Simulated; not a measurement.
# Li4Tb2, PBE +U: a self-consistent calculation at fixed positions

Program: an electronic-structure code (development build), plane waves with its own PAW datasets. The cell is a known structure type with other elements put in, at an estimated volume. It was generated, and needn't be a real material.

## Input

Lengths are in Å, energies in eV and positions fractional. Keys for the starting density, mixing and convergence are left out.

```yaml
crystal:
  lattice:
    - [0.0, 4.54054784, 4.54054784]
    - [4.54054784, 0.0, 4.54054784]
    - [4.54054784, 4.54054784, 0.0]
  atoms:
    - { symbol: Li, position: [0.625, 0.625, 0.625], spin: 0.0 }
    - { symbol: Li, position: [0.125, 0.625, 0.625], spin: 0.0 }
    - { symbol: Li, position: [0.625, 0.625, 0.125], spin: 0.0 }
    - { symbol: Li, position: [0.625, 0.125, 0.625], spin: 0.0 }
    - { symbol: Tb, position: [0.0, 0.0, 0.0], spin: 6.0 }
    - { symbol: Tb, position: [0.25, 0.25, 0.25], spin: 6.0 }
kpoints:
  mp_grid: { grid: [4, 4, 4], shift: [0.0, 0.0, 0.0] }
magnetization:
  spin_polarized: true
scf:
  occupations: { method: fermi_dirac, width: 0.0147 }
hamiltonian:
  pseudopotentials: { kind: paw }
  xc: pbe
  hubbard:
    projectors: all-electron-ortho-atomic
    sites: [{ species: Tb, l: f, u_eff: 5.58 }]
basis:
  ecutwfc: 420
```

## Result

- Free energy: -20704.1960 eV per cell, -3450.6993 eV per atom (its zero depends on the PAW datasets)
- Energy extrapolated to zero smearing: -20704.1925 eV per cell
- Valence electrons: 50
- k-points at the start of the run: 36 (the crystal's symmetry wasn't imposed)
- Spin: collinear
- Total spin moment of the cell: about 15.4 μB

Electrons near each atom are the smooth valence density's integral over a sphere (radii in Å: Li 1.40, Tb 1.40). The spheres may overlap, only waves up to 11 Å⁻¹ are summed, and the values aren't ionic charges. The spin moments are the program's own, from other spheres that don't overlap.

| Atom | Electrons | Spin moment, μB |
|---|---|---|
| Li 1 | 2.43 | 0.08 |
| Li 2 | 2.43 | 0.07 |
| Li 3 | 2.43 | 0.07 |
| Li 4 | 2.44 | 0.08 |
| Tb 5 | 16.53 | 6.80 |
| Tb 6 | 16.53 | 6.80 |

Long-wave Fourier components of the smooth valence density, as its integral over the cell times exp(-iG·r), in electrons:

| h k l | d, Å | Re | Im |
|---|---|---|---|
| 0 0 1 | 5.243 | 12.1 | -12.1 |
| 0 1 0 | 5.243 | 12.1 | -12.1 |
| 1 0 0 | 5.243 | 12.1 | -12.1 |
| 1 1 1 | 5.243 | 12.1 | 12.1 |
| 1 0 1 | 4.540 | 0.00 | -0.05 |
| 0 1 -1 | 3.211 | 23.9 | 0.00 |
| 1 0 -1 | 3.211 | 24.0 | 0.00 |
| 1 1 2 | 3.211 | 23.9 | 0.00 |
| 1 2 1 | 3.211 | 23.8 | 0.00 |
| 1 -1 0 | 3.211 | 23.9 | 0.00 |
| 2 1 1 | 3.211 | 23.9 | 0.00 |
| 0 1 2 | 2.738 | 13.1 | 13.1 |
| 0 2 1 | 2.738 | 13.0 | 13.0 |
| 1 0 2 | 2.738 | 13.0 | 13.0 |

This state isn't known to be the ground state. An open f shell has many self-consistent states, and a run often ends in a higher one.
